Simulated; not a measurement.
# Rh2Cu2Al4, PBE: a self-consistent calculation at fixed positions

Program: an electronic-structure code (development build), plane waves with its own PAW datasets. The cell is a known structure type with other elements put in, at an estimated volume. It was generated, and needn't be a real material.

## Input

Lengths are in Å, energies in eV and positions fractional. Keys for the starting density, mixing and convergence are left out.

```yaml
crystal:
  lattice:
    - [3.858095, 0.0, 0.0]
    - [1.929047, -4.721635, 0.0]
    - [0.0, 0.0, -6.51642]
  atoms:
    - { symbol: Rh, position: [0.4359, 0.1282, 0.75] }
    - { symbol: Rh, position: [0.5641, 0.8718, 0.25] }
    - { symbol: Cu, position: [0.7144, 0.5712, 0.75] }
    - { symbol: Cu, position: [0.2856, 0.4288, 0.25] }
    - { symbol: Al, position: [0.151, 0.698, 0.946] }
    - { symbol: Al, position: [0.849, 0.302, 0.446] }
    - { symbol: Al, position: [0.849, 0.302, 0.054] }
    - { symbol: Al, position: [0.151, 0.698, 0.554] }
kpoints:
  mp_grid: { grid: [5, 4, 3], shift: [0.5, 0.5, 0.0] }
magnetization:
  spin_polarized: false
scf:
  occupations: { method: fermi_dirac }
  lower_state_search: "off"
hamiltonian:
  pseudopotentials: { kind: paw }
  xc: pbe
basis:
  ecutwfc: 420
```

## Result

- Free energy: -28207.5127 eV per cell, -3525.9391 eV per atom (its zero depends on the PAW datasets)
- Energy extrapolated to zero smearing: -28207.4583 eV per cell
- Valence electrons: 84
- k-points at the start of the run: 20
- Spin: not polarised

Electrons near each atom are the smooth valence density's integral over a sphere (radii in Å: Rh 1.40, Cu 1.40, Al 1.40). The spheres may overlap, only waves up to 11 Å⁻¹ are summed, and the values aren't ionic charges.

| Atom | Electrons |
|---|---|
| Rh 1 | 16.02 |
| Rh 2 | 16.02 |
| Cu 3 | 19.11 |
| Cu 4 | 19.11 |
| Al 5 | 2.33 |
| Al 6 | 2.33 |
| Al 7 | 2.33 |
| Al 8 | 2.33 |

Long-wave Fourier components of the smooth valence density, as its integral over the cell times exp(-iG·r), in electrons:

| h k l | d, Å | Re | Im |
|---|---|---|---|
| 0 1 0 | 4.722 | -13.1 | 0.00 |
| 0 1 1 | 3.824 | 3.13 | 0.00 |
| 0 1 -1 | 3.824 | -3.13 | 0.00 |
| 1 0 0 | 3.571 | -27.3 | 0.00 |
| 1 1 0 | 3.571 | -27.3 | 0.00 |
| 0 0 2 | 3.258 | -51.0 | 0.00 |
| 1 0 1 | 3.132 | -19.6 | 0.00 |
| 1 0 -1 | 3.132 | 19.6 | 0.00 |
| 1 1 1 | 3.132 | 19.6 | 0.00 |
| 1 1 -1 | 3.132 | -19.6 | 0.00 |
| 0 1 2 | 2.682 | 11.1 | 0.00 |
| 0 1 -2 | 2.682 | 11.1 | 0.00 |
| 1 2 0 | 2.439 | 9.63 | 0.00 |
| 1 -1 0 | 2.439 | 9.62 | 0.00 |

This state isn't known to be the ground state.
